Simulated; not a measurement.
# Ir8Mg4, PBE: a self-consistent calculation at fixed positions

Program: an electronic-structure code (development build), plane waves with its own PAW datasets. The cell is strained, with displaced atoms. It was generated, and needn't be a real material.

## Input

Lengths are in Å, energies in eV and positions fractional. Keys for the starting density, mixing and convergence are left out.

```yaml
crystal:
  lattice:
    - [5.138395, 0.085163, 0.039396]
    - [-2.495444, 4.490477, -0.031855]
    - [0.063907, -0.022771, 8.503705]
  atoms:
    - { symbol: Ir, position: [0.993201, 0.014601, 0.010556] }
    - { symbol: Ir, position: [0.005176, 0.054636, 0.511336] }
    - { symbol: Ir, position: [0.8107, 0.680516, 0.244667] }
    - { symbol: Ir, position: [0.153339, 0.807405, 0.749674] }
    - { symbol: Ir, position: [0.356368, 0.194353, 0.245611] }
    - { symbol: Ir, position: [0.171353, 0.391371, 0.72454] }
    - { symbol: Ir, position: [0.829478, 0.179645, 0.238344] }
    - { symbol: Ir, position: [0.625318, 0.816729, 0.740579] }
    - { symbol: Mg, position: [0.353781, 0.699531, 0.064796] }
    - { symbol: Mg, position: [0.609573, 0.303242, 0.564555] }
    - { symbol: Mg, position: [0.234913, 0.654667, 0.468206] }
    - { symbol: Mg, position: [0.666505, 0.361366, 0.921653] }
kpoints:
  mp_grid: { grid: [4, 4, 2], shift: [0.5, 0.5, 0.5] }
magnetization:
  spin_polarized: false
scf:
  occupations: { method: fermi_dirac }
  lower_state_search: "off"
hamiltonian:
  pseudopotentials: { kind: paw }
  xc: pbe
basis:
  ecutwfc: 420
```

## Result

- Free energy: -103177.8629 eV per cell, -8598.1552 eV per atom (its zero depends on the PAW datasets)
- Energy extrapolated to zero smearing: -103177.7277 eV per cell
- Valence electrons: 176
- k-points at the start of the run: 16
- Spin: not polarised

Electrons near each atom are the smooth valence density's integral over a sphere (radii in Å: Ir 1.40, Mg 1.40). The spheres may overlap, only waves up to 11 Å⁻¹ are summed, and the values aren't ionic charges.

| Atom | Electrons |
|---|---|
| Ir 1 | 16.13 |
| Ir 2 | 16.19 |
| Ir 3 | 16.19 |
| Ir 4 | 16.55 |
| Ir 5 | 16.17 |
| Ir 6 | 16.73 |
| Ir 7 | 16.31 |
| Ir 8 | 16.33 |
| Mg 9 | 8.97 |
| Mg 10 | 9.05 |
| Mg 11 | 9.21 |
| Mg 12 | 8.94 |

Long-wave Fourier components of the smooth valence density, as its integral over the cell times exp(-iG·r), in electrons:

| h k l | d, Å | Re | Im |
|---|---|---|---|
| 0 0 1 | 8.503 | -2.30 | 2.45 |
| 1 0 0 | 4.533 | 19.2 | -1.91 |
| 0 1 0 | 4.531 | 14.8 | -1.34 |
| 1 -1 0 | 4.407 | 15.7 | 5.23 |
| 0 0 2 | 4.251 | -27.5 | -14.5 |
| 1 0 1 | 4.018 | 12.5 | 5.29 |
| 0 1 -1 | 4.008 | 18.7 | 10.9 |
| 0 1 1 | 3.989 | -14.2 | -1.03 |
| 1 0 -1 | 3.982 | -18.6 | 7.73 |
| 1 -1 1 | 3.938 | -10.5 | -9.16 |
| 1 -1 -1 | 3.887 | 15.6 | 5.04 |
| 1 0 2 | 3.118 | 2.90 | -4.16 |
| 0 1 -2 | 3.109 | 7.05 | -1.89 |
| 0 1 2 | 3.092 | 6.13 | -8.59 |

This state isn't known to be the ground state.
